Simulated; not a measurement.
# P4La3, PBE: a self-consistent calculation at fixed positions

Program: an electronic-structure code (development build), plane waves with its own PAW datasets. The cell is a crystal's, with a point defect. It was generated, and needn't be a real material.

## Input

Lengths are in Å, energies in eV and positions fractional. Keys for the starting density, mixing and convergence are left out.

```yaml
crystal:
  lattice:
    - [-2.842619, 2.957978, 5.946452]
    - [3.080867, -3.02068, 6.096927]
    - [3.047791, 3.075377, 0.043887]
  atoms:
    - { symbol: P, position: [0.225431, 0.260834, 0.980443] }
    - { symbol: P, position: [0.25649, 0.739285, 0.510359] }
    - { symbol: P, position: [0.780305, 0.257671, 0.510779] }
    - { symbol: P, position: [0.738472, 0.7544, 0.996325] }
    - { symbol: La, position: [0.996173, 0.012631, 0.950805] }
    - { symbol: La, position: [0.00298, 0.494485, 0.547136] }
    - { symbol: La, position: [0.478558, 0.49281, 0.976548] }
kpoints:
  mp_grid: { grid: [3, 3, 4], shift: [0.5, 0.5, 0.0] }
magnetization:
  spin_polarized: false
scf:
  occupations: { method: fermi_dirac }
  lower_state_search: "off"
hamiltonian:
  pseudopotentials: { kind: paw }
  xc: pbe
basis:
  ecutwfc: 420
```

## Result

- Free energy: -21778.0831 eV per cell, -3111.1547 eV per atom (its zero depends on the PAW datasets)
- Energy extrapolated to zero smearing: -21777.9602 eV per cell
- Valence electrons: 53
- k-points at the start of the run: 19
- Spin: not polarised

Electrons near each atom are the smooth valence density's integral over a sphere (radii in Å: P 1.39, La 1.40). The spheres may overlap, only waves up to 11 Å⁻¹ are summed, and the values aren't ionic charges.

| Atom | Electrons |
|---|---|
| P 1 | 4.40 |
| P 2 | 4.40 |
| P 3 | 4.49 |
| P 4 | 4.14 |
| La 5 | 8.21 |
| La 6 | 8.29 |
| La 7 | 8.18 |

Long-wave Fourier components of the smooth valence density, as its integral over the cell times exp(-iG·r), in electrons:

| h k l | d, Å | Re | Im |
|---|---|---|---|
| 0 1 0 | 7.013 | -9.48 | -1.43 |
| 1 0 0 | 6.782 | 9.73 | -1.18 |
| 1 1 0 | 6.018 | 7.90 | -0.52 |
| 0 0 1 | 4.329 | 6.10 | 5.74 |
| 1 -1 0 | 4.206 | 5.93 | 3.37 |
| 0 1 1 | 3.690 | 5.56 | -1.28 |
| 1 0 1 | 3.682 | -5.00 | 2.07 |
| 0 1 -1 | 3.677 | 4.51 | 0.35 |
| 1 2 0 | 3.672 | 4.30 | -1.45 |
| 1 0 -1 | 3.617 | -5.59 | -2.97 |
| 2 1 0 | 3.572 | -4.06 | -1.98 |
| 1 1 1 | 3.549 | 5.09 | 1.72 |
| 0 2 0 | 3.507 | 5.51 | 0.35 |
| 1 1 -1 | 3.480 | 4.95 | 0.10 |

This state isn't known to be the ground state.
